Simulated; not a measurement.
# Dy4Sn2V4, PBE: a self-consistent calculation at fixed positions

Program: an electronic-structure code (development build), plane waves with its own PAW datasets. The cell is a known structure type with other elements put in, at an estimated volume. It was generated, and needn't be a real material.

## Input

Lengths are in Å, energies in eV and positions fractional. Keys for the starting density, mixing and convergence are left out.

```yaml
crystal:
  lattice:
    - [7.64750673, 0.0, 0.0]
    - [0.0, 7.64750673, 0.0]
    - [0.0, 0.0, 3.64433966]
  atoms:
    - { symbol: Dy, position: [0.1651, 0.6651, 0.5], spin: 5.0 }
    - { symbol: Dy, position: [0.3349, 0.1651, 0.5], spin: 5.0 }
    - { symbol: Dy, position: [0.8349, 0.3349, 0.5], spin: 5.0 }
    - { symbol: Dy, position: [0.6651, 0.8349, 0.5], spin: 5.0 }
    - { symbol: Sn, position: [0.0, 0.0, 0.0] }
    - { symbol: Sn, position: [0.5, 0.5, 0.0] }
    - { symbol: V, position: [0.3766, 0.8766, 0.0], spin: 2.0 }
    - { symbol: V, position: [0.1234, 0.3766, 0.0], spin: 2.0 }
    - { symbol: V, position: [0.6234, 0.1234, 0.0], spin: 2.0 }
    - { symbol: V, position: [0.8766, 0.6234, 0.0], spin: 2.0 }
kpoints:
  mp_grid: { grid: [3, 3, 5], shift: [0.0, 0.0, 0.5] }
magnetization:
  spin_polarized: true
scf:
  occupations: { method: fermi_dirac }
hamiltonian:
  pseudopotentials: { kind: paw }
  xc: pbe
basis:
  ecutwfc: 420
```

## Result

- Free energy: -66118.0931 eV per cell, -6611.8093 eV per atom (its zero depends on the PAW datasets)
- Energy extrapolated to zero smearing: -66117.7097 eV per cell
- Valence electrons: 160
- k-points at the start of the run: 23 (the crystal's symmetry wasn't imposed)
- Spin: collinear
- Total spin moment of the cell: about 18.8 μB

Electrons near each atom are the smooth valence density's integral over a sphere (radii in Å: Dy 1.40, Sn 1.40, V 1.40). The spheres may overlap, only waves up to 11 Å⁻¹ are summed, and the values aren't ionic charges. The spin moments are the program's own, from other spheres that don't overlap.

| Atom | Electrons | Spin moment, μB |
|---|---|---|
| Dy 1 | 18.01 | 4.74 |
| Dy 2 | 18.00 | 4.74 |
| Dy 3 | 18.00 | 4.75 |
| Dy 4 | 18.00 | 4.75 |
| Sn 5 | 12.29 | -0.02 |
| Sn 6 | 12.29 | -0.02 |
| V 7 | 12.15 | -1.79 |
| V 8 | 12.15 | -1.79 |
| V 9 | 12.15 | 1.64 |
| V 10 | 12.15 | 1.65 |

Long-wave Fourier components of the smooth valence density, as its integral over the cell times exp(-iG·r), in electrons:

| h k l | d, Å | Re | Im |
|---|---|---|---|
| 1 1 0 | 5.408 | -17.3 | 0.01 |
| 1 -1 0 | 5.408 | -17.3 | -0.01 |
| 0 2 0 | 3.824 | -7.68 | 0.00 |
| 2 0 0 | 3.824 | -7.68 | 0.00 |
| 0 0 1 | 3.644 | -0.23 | 0.00 |
| 1 2 0 | 3.420 | -15.9 | 0.01 |
| 1 -2 0 | 3.420 | 15.9 | 0.01 |
| 2 1 0 | 3.420 | 15.9 | -0.01 |
| 2 -1 0 | 3.420 | -15.9 | -0.01 |
| 1 1 1 | 3.022 | 12.4 | -0.01 |
| 1 1 -1 | 3.022 | 12.4 | -0.01 |
| 1 -1 1 | 3.022 | 12.4 | 0.01 |
| 1 -1 -1 | 3.022 | 12.4 | 0.01 |
| 2 2 0 | 2.704 | 25.8 | -0.01 |

A later search on this cell and these settings reached a state 9.4 meV per atom lower, so the state above isn't the ground state. An open f shell has many self-consistent states, and a run often ends in a higher one.
